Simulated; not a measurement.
# SnLi2Au, HSE06: a self-consistent calculation at fixed positions

Program: an electronic-structure code (development build), plane waves with its own PAW datasets. The cell is strained, with displaced atoms. It was generated, and needn't be a real material.

## Input

Lengths are in Å, energies in eV and positions fractional. Keys for the starting density, mixing and convergence are left out.

```yaml
crystal:
  lattice:
    - [0.156901, 3.226731, 3.24455]
    - [3.361422, 0.077237, 3.324214]
    - [3.366219, 3.311191, 0.072441]
  atoms:
    - { symbol: Sn, position: [0.014226, 0.962429, 0.008179] }
    - { symbol: Li, position: [0.482413, 0.530731, 0.504933] }
    - { symbol: Li, position: [0.245573, 0.261016, 0.240504] }
    - { symbol: Au, position: [0.731507, 0.775887, 0.743884] }
kpoints:
  mp_grid: { grid: [3, 3, 3], shift: [0, 0, 0] }
magnetization:
  spin_polarized: false
scf:
  occupations: { method: fermi_dirac }
hamiltonian:
  pseudopotentials: { kind: paw }
  xc: hse06
basis:
  ecutwfc: 420
```

## Result

The hybrid ran on the mesh above. Its free energy and density were then corrected to a 5×5×5 mesh, by adding the change that a PBE run showed between the two meshes.

- Free energy: -19592.1274 eV per cell, -4898.0318 eV per atom (its zero depends on the PAW datasets)
- Valence electrons: 39
- k-points at the start of the run: 14
- Spin: not polarised

Electrons near each atom are the smooth valence density's integral over a sphere (radii in Å: Sn 1.40, Li 1.40, Au 1.40). The spheres may overlap, only waves up to 11 Å⁻¹ are summed, and the values aren't ionic charges.

| Atom | Electrons |
|---|---|
| Sn 1 | 12.34 |
| Li 2 | 2.74 |
| Li 3 | 2.74 |
| Au 4 | 17.94 |

Long-wave Fourier components of the smooth valence density, as the integral over the cell of the density times exp(-iG·r), in electrons:

| h k l | d, Å | Re | Im |
|---|---|---|---|
| 1 1 1 | 3.874 | 7.53 | -10.8 |
| 0 0 1 | 3.763 | 7.14 | 11.4 |
| 0 1 0 | 3.754 | 9.42 | 14.3 |
| 1 0 0 | 3.634 | 5.82 | 10.4 |
| 0 1 1 | 3.280 | -3.94 | 2.76 |
| 1 1 0 | 3.245 | -3.89 | 1.78 |
| 1 0 1 | 3.227 | -3.72 | -3.14 |
| 1 2 1 | 2.363 | 18.0 | -0.02 |
| 1 1 2 | 2.360 | 18.5 | 0.45 |
| 0 1 -1 | 2.293 | 17.5 | -0.44 |
| 2 1 1 | 2.284 | 17.8 | 1.05 |
| 1 0 -1 | 2.255 | 17.6 | 0.61 |
| 1 -1 0 | 2.245 | 16.8 | 1.02 |
| 1 2 2 | 2.026 | 4.65 | 7.55 |

This state isn't known to be the ground state.
